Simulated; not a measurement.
# CsTbS2, a composed functional: a self-consistent calculation at fixed positions

Program: an electronic-structure code (development build), plane waves with its own PAW datasets. The cell is a known structure type with other elements put in, at an estimated volume. It was generated, and needn't be a real material.

## Input

Lengths are in Å, energies in eV and positions fractional. Keys for the starting density, mixing and convergence are left out.

```yaml
crystal:
  lattice:
    - [2.12584623, 3.68206302, 0.0]
    - [-2.12584623, 3.68206302, 0.0]
    - [0.0, -2.45470902, 7.61848104]
  atoms:
    - { symbol: Cs, position: [0.0, 0.0, 0.0] }
    - { symbol: Tb, position: [0.5, 0.5, 0.5] }
    - { symbol: S, position: [0.2416, 0.2416, 0.7248] }
    - { symbol: S, position: [0.7584, 0.7584, 0.2752] }
kpoints:
  mp_grid: { grid: [5, 5, 3], shift: [0.5, 0.5, 0.0] }
magnetization:
  spin_polarized: false
scf:
  occupations: { method: fermi_dirac }
  lower_state_search: "off"
hamiltonian:
  pseudopotentials: { kind: paw }
  xc:
    exchange: { pbe: { weight: 1.0, kappa: 0.833, mu: 0.1832 } }
    correlation: lyp
basis:
  ecutwfc: 420
```

## Result

- Free energy: -17316.5475 eV per cell, -4329.1369 eV per atom (its zero depends on the PAW datasets)
- Energy extrapolated to zero smearing: -17316.1605 eV per cell
- Valence electrons: 40
- k-points at the start of the run: 24
- Spin: not polarised

Electrons near each atom are the smooth valence density's integral over a sphere (radii in Å: Cs 1.40, Tb 1.40, S 1.32). The spheres may overlap, only waves up to 11 Å⁻¹ are summed, and the values aren't ionic charges.

| Atom | Electrons |
|---|---|
| Cs 1 | 6.75 |
| Tb 2 | 16.65 |
| S 3 | 5.29 |
| S 4 | 5.29 |

Long-wave Fourier components of the smooth valence density, as its integral over the cell times exp(-iG·r), in electrons:

| h k l | d, Å | Re | Im |
|---|---|---|---|
| 0 0 1 | 7.619 | -11.5 | 0.00 |
| 0 0 2 | 3.809 | 10.8 | 0.00 |
| 0 1 0 | 3.635 | -8.57 | 0.00 |
| 1 1 -1 | 3.635 | -8.57 | 0.00 |
| 1 0 0 | 3.635 | -8.57 | 0.00 |
| 0 1 -1 | 3.505 | 10.1 | 0.00 |
| 1 1 0 | 3.505 | 10.1 | 0.00 |
| 1 0 -1 | 3.505 | 10.1 | 0.00 |
| 0 1 1 | 3.095 | 20.7 | 0.00 |
| 1 1 -2 | 3.095 | 20.7 | 0.00 |
| 1 0 1 | 3.095 | 20.7 | 0.00 |
| 0 1 -2 | 2.868 | -7.17 | 0.00 |
| 1 0 -2 | 2.868 | -7.17 | 0.00 |
| 1 1 1 | 2.868 | -7.17 | 0.00 |

This state isn't known to be the ground state.
